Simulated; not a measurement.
# Rb2Br2, PBEsol: a self-consistent calculation at fixed positions

Program: an electronic-structure code (development build), plane waves with its own PAW datasets. The cell is strained, with displaced atoms. It was generated, and needn't be a real material.

## Input

Lengths are in Å, energies in eV and positions fractional. Keys for the starting density, mixing and convergence are left out.

```yaml
crystal:
  lattice:
    - [-3.3985, 6.751793, 3.388864]
    - [3.538386, -0.020842, 3.570434]
    - [3.538602, 3.456476, -0.021058]
  atoms:
    - { symbol: Rb, position: [0.017903, 0.017857, 0.984792] }
    - { symbol: Rb, position: [0.504371, 0.521954, 0.985756] }
    - { symbol: Br, position: [0.261739, 0.781754, 0.475649] }
    - { symbol: Br, position: [0.754427, 0.259088, 0.477315] }
kpoints:
  mp_grid: { grid: [3, 4, 5], shift: [0.0, 0.5, 0.5] }
magnetization:
  spin_polarized: false
scf:
  occupations: { method: fermi_dirac }
  lower_state_search: "off"
hamiltonian:
  pseudopotentials: { kind: paw }
  xc: pbesol
basis:
  ecutwfc: 420
```

## Result

- Free energy: -11913.8557 eV per cell, -2978.4639 eV per atom (its zero depends on the PAW datasets)
- Energy extrapolated to zero smearing: -11913.8557 eV per cell
- Valence electrons: 32
- k-points at the start of the run: 30
- Spin: not polarised

Electrons near each atom are the smooth valence density's integral over a sphere (radii in Å: Rb 1.40, Br 1.40). The spheres may overlap, only waves up to 11 Å⁻¹ are summed, and the values aren't ionic charges.

| Atom | Electrons |
|---|---|
| Rb 1 | 7.45 |
| Rb 2 | 7.45 |
| Br 3 | 6.09 |
| Br 4 | 6.07 |

Long-wave Fourier components of the smooth valence density, as its integral over the cell times exp(-iG·r), in electrons:

| h k l | d, Å | Re | Im |
|---|---|---|---|
| 1 0 0 | 7.856 | -0.34 | -0.62 |
| 0 1 0 | 4.300 | 0.69 | 0.06 |
| 0 1 1 | 4.253 | -0.62 | 0.17 |
| 1 0 1 | 4.198 | 0.17 | -0.44 |
| 0 0 1 | 4.069 | 2.43 | -0.27 |
| 1 -1 0 | 4.066 | 2.38 | -0.07 |
| 1 1 1 | 4.034 | 2.36 | -0.88 |
| 2 0 0 | 3.928 | 2.33 | -0.66 |
| 1 1 0 | 3.534 | 17.3 | -3.29 |
| 1 -1 -1 | 3.502 | 17.4 | -0.90 |
| 2 0 1 | 3.420 | 16.9 | -0.12 |
| 1 0 -1 | 3.220 | 0.11 | -0.45 |
| 2 -1 0 | 3.174 | -0.18 | -0.88 |
| 2 1 1 | 3.162 | 0.59 | -0.67 |

This state isn't known to be the ground state.
